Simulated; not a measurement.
# Yb2As2Tm2Cl2O4H4, PBE: a self-consistent calculation at fixed positions

Program: an electronic-structure code (development build), plane waves with its own PAW datasets. The cell is a stack of two films. It was generated, and needn't be a real material.

## Input

Lengths are in Å, energies in eV and positions fractional. Keys for the starting density, mixing and convergence are left out.

```yaml
crystal:
  lattice:
    - [6.09964, -0.016885, 0.02171]
    - [0.010473, -3.81266, -0.014568]
    - [0.038273, 0.041406, 10.988018]
  atoms:
    - { symbol: Yb, position: [0.620081, 0.67277, 0.095792] }
    - { symbol: Yb, position: [0.13317, 0.163915, 0.272428] }
    - { symbol: As, position: [0.132234, 0.669005, 0.095647] }
    - { symbol: As, position: [0.63383, 0.145791, 0.27271] }
    - { symbol: Tm, position: [0.808785, 0.768103, 0.56859] }
    - { symbol: Tm, position: [0.457179, 0.251289, 0.815431] }
    - { symbol: Cl, position: [0.126539, 0.27014, 0.54477] }
    - { symbol: Cl, position: [0.146281, 0.751663, 0.850038] }
    - { symbol: O, position: [0.652453, 0.281146, 0.474744] }
    - { symbol: O, position: [0.626131, 0.751839, 0.914519] }
    - { symbol: H, position: [0.508315, 0.255841, 0.497506] }
    - { symbol: H, position: [0.777627, 0.770067, 0.894651] }
    - { symbol: O, position: [0.77, 0.27486, 0.727087] }
    - { symbol: O, position: [0.477524, 0.769599, 0.667696] }
    - { symbol: H, position: [0.899601, 0.29481, 0.774662] }
    - { symbol: H, position: [0.362272, 0.745578, 0.610385] }
kpoints:
  mp_grid: { grid: [3, 5, 2], shift: [0.5, 0.0, 0.0] }
magnetization:
  spin_polarized: false
scf:
  occupations: { method: fermi_dirac }
  lower_state_search: "off"
hamiltonian:
  pseudopotentials: { kind: paw }
  xc: pbe
basis:
  ecutwfc: 420
```

## Result

- Free energy: -67629.8681 eV per cell, -4226.8668 eV per atom (its zero depends on the PAW datasets)
- Energy extrapolated to zero smearing: -67629.2905 eV per cell
- Valence electrons: 166
- k-points at the start of the run: 16
- Spin: not polarised

Electrons near each atom are the smooth valence density's integral over a sphere (radii in Å: Yb 1.40, As 1.40, Tm 1.40, Cl 1.28, O 0.95, H 0.66). The spheres may overlap, only waves up to 11 Å⁻¹ are summed, and the values aren't ionic charges.

| Atom | Electrons |
|---|---|
| Yb 1 | 22.29 |
| Yb 2 | 22.06 |
| As 3 | 14.05 |
| As 4 | 14.03 |
| Tm 5 | 20.86 |
| Tm 6 | 20.92 |
| Cl 7 | 6.28 |
| Cl 8 | 6.28 |
| O 9 | 5.87 |
| O 10 | 5.95 |
| H 11 | 1.20 |
| H 12 | 1.10 |
| O 13 | 5.90 |
| O 14 | 5.88 |
| H 15 | 1.10 |
| H 16 | 1.11 |

Long-wave Fourier components of the smooth valence density, as its integral over the cell times exp(-iG·r), in electrons:

| h k l | d, Å | Re | Im |
|---|---|---|---|
| 0 0 1 | 10.988 | 6.72 | -6.63 |
| 1 0 0 | 6.099 | -18.4 | 17.7 |
| 0 0 2 | 5.494 | -18.1 | -20.2 |
| 1 0 1 | 5.349 | -25.8 | -31.1 |
| 1 0 -1 | 5.317 | -10.1 | 3.79 |
| 1 0 2 | 4.096 | 26.5 | 10.7 |
| 1 0 -2 | 4.068 | -10.9 | 29.4 |
| 0 1 0 | 3.812 | 2.37 | 1.60 |
| 0 0 3 | 3.663 | -21.7 | 12.6 |
| 0 1 -1 | 3.610 | -8.01 | 24.5 |
| 0 1 1 | 3.593 | -20.2 | 9.08 |
| 1 1 0 | 3.241 | -17.3 | 3.14 |
| 1 -1 0 | 3.225 | 25.8 | -8.96 |
| 1 0 3 | 3.150 | 8.29 | 18.5 |

This state isn't known to be the ground state.
